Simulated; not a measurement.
# Ti6In2C4, PBE: a self-consistent calculation at fixed positions

Program: an electronic-structure code (development build), plane waves with its own PAW datasets. The cell is a known structure type with other elements put in, then strained and with its atoms displaced. It was generated, and needn't be a real material.

## Input

Lengths are in Å, energies in eV and positions fractional. Keys for the starting density, mixing and convergence are left out.

```yaml
crystal:
  lattice:
    - [1.649057, 2.745141, -0.006856]
    - [-1.641706, 2.740897, 0.029038]
    - [-0.206896, 0.073819, 18.369131]
  atoms:
    - { symbol: Ti, position: [0.990918, 0.035365, 0.993916] }
    - { symbol: Ti, position: [0.992138, 0.992789, 0.499944] }
    - { symbol: Ti, position: [0.709281, 0.660238, 0.128281] }
    - { symbol: Ti, position: [0.351754, 0.29449, 0.629136] }
    - { symbol: Ti, position: [0.621245, 0.644858, 0.363788] }
    - { symbol: Ti, position: [0.321352, 0.349234, 0.872592] }
    - { symbol: In, position: [0.958582, 0.973115, 0.253424] }
    - { symbol: In, position: [0.012504, 0.02807, 0.752112] }
    - { symbol: C, position: [0.390956, 0.343474, 0.064933] }
    - { symbol: C, position: [0.637658, 0.685391, 0.566893] }
    - { symbol: C, position: [0.346504, 0.319056, 0.430044] }
    - { symbol: C, position: [0.683947, 0.617978, 0.918914] }
kpoints:
  mp_grid: { grid: [6, 6, 1], shift: [0.5, 0.5, 0.5] }
magnetization:
  spin_polarized: false
scf:
  occupations: { method: gaussian, width: 0.2721 }
  lower_state_search: "off"
hamiltonian:
  pseudopotentials: { kind: paw }
  xc: pbe
basis:
  ecutwfc: 420
```

## Result

- Free energy: -27204.2801 eV per cell, -2267.0233 eV per atom (its zero depends on the PAW datasets)
- Energy extrapolated to zero smearing: -27204.2042 eV per cell
- Valence electrons: 114
- k-points at the start of the run: 18
- Spin: not polarised

Electrons near each atom are the smooth valence density's integral over a sphere (radii in Å: Ti 1.40, In 1.40, C 1.06). The spheres may overlap, only waves up to 11 Å⁻¹ are summed, and the values aren't ionic charges.

| Atom | Electrons |
|---|---|
| Ti 1 | 11.16 |
| Ti 2 | 11.19 |
| Ti 3 | 11.02 |
| Ti 4 | 11.07 |
| Ti 5 | 11.12 |
| Ti 6 | 11.47 |
| In 7 | 11.74 |
| In 8 | 11.67 |
| C 9 | 3.78 |
| C 10 | 3.83 |
| C 11 | 3.78 |
| C 12 | 3.97 |

Long-wave Fourier components of the smooth valence density, as its integral over the cell times exp(-iG·r), in electrons:

| h k l | d, Å | Re | Im |
|---|---|---|---|
| 0 0 1 | 18.365 | 0.30 | 0.34 |
| 0 0 2 | 9.183 | 4.82 | 2.19 |
| 0 0 3 | 6.122 | 0.76 | 2.57 |
| 0 0 4 | 4.591 | -1.21 | -1.77 |
| 0 0 5 | 3.673 | -3.21 | 1.90 |
| 0 0 6 | 3.061 | -3.52 | 2.17 |
| 1 0 0 | 2.825 | 8.64 | 2.24 |
| 0 1 0 | 2.818 | 9.16 | -2.57 |
| 1 0 -1 | 2.799 | -13.3 | 1.03 |
| 0 1 1 | 2.795 | 13.9 | 0.32 |
| 1 0 1 | 2.786 | 18.9 | 2.14 |
| 0 1 -1 | 2.776 | -18.7 | -2.73 |
| 1 1 0 | 2.743 | 11.0 | 0.33 |
| 1 1 1 | 2.716 | -9.68 | -1.13 |

This state isn't known to be the ground state.
